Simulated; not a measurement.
# Al4Se4Cu2TiGa, PBE: a self-consistent calculation at fixed positions

Program: an electronic-structure code (development build), plane waves with its own PAW datasets. The cell is a stack of two films. It was generated, and needn't be a real material.

## Input

Lengths are in Å, energies in eV and positions fractional. Keys for the starting density, mixing and convergence are left out.

```yaml
crystal:
  lattice:
    - [4.056927, 0.003028, -0.000861]
    - [2.031085, 3.51315, -3.4e-05]
    - [-0.003822, 0.002033, 17.976598]
  atoms:
    - { symbol: Al, position: [0.38866, 0.008714, 0.502659] }
    - { symbol: Al, position: [0.711808, 0.336499, 0.126486] }
    - { symbol: Al, position: [0.400101, 0.989846, 0.625434] }
    - { symbol: Al, position: [0.740698, 0.326423, 0.249329] }
    - { symbol: Se, position: [0.391923, 0.994347, 0.076001] }
    - { symbol: Se, position: [0.725489, 0.32746, 0.45138] }
    - { symbol: Se, position: [0.388503, 0.984342, 0.299215] }
    - { symbol: Se, position: [0.730652, 0.327709, 0.68102] }
    - { symbol: Cu, position: [0.110277, 0.446051, 0.78825], spin: 1.0 }
    - { symbol: Cu, position: [0.784706, 0.100322, 0.902403], spin: 1.0 }
    - { symbol: Ti, position: [0.43964, 0.786889, 0.844349], spin: 1.0 }
    - { symbol: Ga, position: [0.10506, 0.44493, 0.958889] }
kpoints:
  mp_grid: { grid: [5, 5, 1], shift: [0.0, 0.0, 0.0] }
magnetization:
  spin_polarized: true
scf:
  occupations: { method: cold, width: 0.0214 }
hamiltonian:
  pseudopotentials: { kind: paw }
  xc: pbe
basis:
  ecutwfc: 420
```

## Result

- Free energy: -43560.0425 eV per cell, -3630.0035 eV per atom (its zero depends on the PAW datasets)
- Energy extrapolated to zero smearing: -43560.0424 eV per cell
- Valence electrons: 139
- k-points at the start of the run: 13
- Spin: collinear
- Total spin moment of the cell: about 1.1 μB

Electrons near each atom are the smooth valence density's integral over a sphere (radii in Å: Al 1.40, Se 1.40, Cu 1.40, Ti 1.40, Ga 1.40). The spheres may overlap, only waves up to 11 Å⁻¹ are summed, and the values aren't ionic charges. The spin moments are the program's own, from other spheres that don't overlap.

| Atom | Electrons | Spin moment, μB |
|---|---|---|
| Al 1 | 2.21 | 0.00 |
| Al 2 | 2.27 | 0.00 |
| Al 3 | 2.22 | 0.00 |
| Al 4 | 2.25 | 0.00 |
| Se 5 | 15.13 | 0.00 |
| Se 6 | 15.09 | 0.00 |
| Se 7 | 15.10 | 0.00 |
| Se 8 | 15.07 | 0.01 |
| Cu 9 | 18.48 | 0.04 |
| Cu 10 | 18.69 | 0.04 |
| Ti 11 | 10.85 | 0.58 |
| Ga 12 | 11.92 | 0.02 |

Long-wave Fourier components of the smooth valence density, as its integral over the cell times exp(-iG·r), in electrons:

| h k l | d, Å | Re | Im |
|---|---|---|---|
| 0 0 1 | 17.977 | 23.5 | 26.6 |
| 0 0 2 | 8.988 | -4.59 | 30.8 |
| 0 0 3 | 5.992 | -1.72 | -4.49 |
| 0 0 4 | 4.494 | -2.32 | 0.26 |
| 0 0 5 | 3.595 | -28.6 | -19.6 |
| 1 1 0 | 3.515 | -5.64 | -15.7 |
| 0 1 0 | 3.512 | 4.18 | -30.8 |
| 1 0 0 | 3.511 | -7.90 | 5.38 |
| 1 1 -1 | 3.450 | -6.93 | 1.84 |
| 1 1 1 | 3.450 | -35.8 | 18.1 |
| 0 1 1 | 3.447 | 22.7 | -20.1 |
| 0 1 -1 | 3.446 | 0.83 | 33.0 |
| 1 0 -1 | 3.446 | 17.9 | -37.5 |
| 1 0 1 | 3.445 | -4.55 | 4.71 |

This state isn't known to be the ground state.
